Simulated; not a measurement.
# Au8In4Rb2, a composed functional: a self-consistent calculation at fixed positions

Program: an electronic-structure code (development build), plane waves with its own PAW datasets. The cell is strained, with displaced atoms. It was generated, and needn't be a real material.

## Input

Lengths are in Å, energies in eV and positions fractional. Keys for the starting density, mixing and convergence are left out.

```yaml
crystal:
  lattice:
    - [-4.438486, 4.323137, 4.052527]
    - [4.444005, -4.531076, 4.280466]
    - [4.440468, 4.533059, -4.274572]
  atoms:
    - { symbol: Au, position: [0.993638, 0.496655, 0.806679] }
    - { symbol: Au, position: [0.496756, 0.752121, 0.523729] }
    - { symbol: Au, position: [0.67679, 0.196575, 0.17519] }
    - { symbol: Au, position: [0.161929, 0.975733, 0.509607] }
    - { symbol: Au, position: [0.568026, 0.365967, 0.554269] }
    - { symbol: Au, position: [0.993823, 0.518348, 0.199403] }
    - { symbol: Au, position: [0.789783, 0.025249, 0.497017] }
    - { symbol: Au, position: [0.336425, 0.816841, 0.814816] }
    - { symbol: In, position: [0.6427, 0.145902, 0.753333] }
    - { symbol: In, position: [0.129163, 0.359251, 0.489343] }
    - { symbol: In, position: [0.372597, 0.809784, 0.221961] }
    - { symbol: In, position: [0.854422, 0.635247, 0.485989] }
    - { symbol: Rb, position: [0.215939, 0.202404, 0.033725] }
    - { symbol: Rb, position: [0.811811, 0.794892, 0.015797] }
kpoints:
  mp_grid: { grid: [3, 3, 3], shift: [0.0, 0.5, 0.5] }
magnetization:
  spin_polarized: false
scf:
  occupations: { method: gaussian, width: 0.0511 }
  lower_state_search: "off"
hamiltonian:
  pseudopotentials: { kind: paw }
  xc:
    exchange: { pbe: { weight: 1.0, kappa: 0.784, mu: 0.2097 } }
    correlation: { pbe: { weight: 1.0, beta: 0.0326 } }
basis:
  ecutwfc: 420
```

## Result

- Free energy: -134271.4438 eV per cell, -9590.8174 eV per atom (its zero depends on the PAW datasets)
- Energy extrapolated to zero smearing: -134271.4402 eV per cell
- Valence electrons: 222
- k-points at the start of the run: 14
- Spin: not polarised

Electrons near each atom are the smooth valence density's integral over a sphere (radii in Å: Au 1.40, In 1.40, Rb 1.40). The spheres may overlap, only waves up to 11 Å⁻¹ are summed, and the values aren't ionic charges.

| Atom | Electrons |
|---|---|
| Au 1 | 17.96 |
| Au 2 | 18.14 |
| Au 3 | 17.94 |
| Au 4 | 17.85 |
| Au 5 | 17.89 |
| Au 6 | 17.98 |
| Au 7 | 18.09 |
| Au 8 | 17.90 |
| In 9 | 11.72 |
| In 10 | 11.45 |
| In 11 | 11.68 |
| In 12 | 11.58 |
| Rb 13 | 7.49 |
| Rb 14 | 7.51 |

Long-wave Fourier components of the smooth valence density, as its integral over the cell times exp(-iG·r), in electrons:

| h k l | d, Å | Re | Im |
|---|---|---|---|
| 0 0 1 | 6.271 | -46.8 | 5.32 |
| 1 -1 0 | 6.268 | -58.2 | 1.86 |
| 0 1 -1 | 6.220 | -3.28 | -4.91 |
| 0 1 0 | 6.079 | 1.67 | 6.48 |
| 1 0 -1 | 6.071 | 2.19 | 0.89 |
| 1 0 0 | 5.917 | 2.29 | 11.6 |
| 1 -1 -1 | 4.442 | -28.8 | -2.41 |
| 1 -1 1 | 4.424 | -24.9 | -5.60 |
| 1 1 -1 | 4.163 | -25.0 | 2.33 |
| 1 -2 1 | 3.640 | -5.78 | -11.4 |
| 0 1 -2 | 3.640 | 36.3 | 1.95 |
| 1 -2 0 | 3.616 | 25.5 | 17.1 |
| 1 0 -2 | 3.614 | -15.4 | -8.91 |
| 0 1 1 | 3.555 | -13.5 | -1.35 |

This state isn't known to be the ground state.
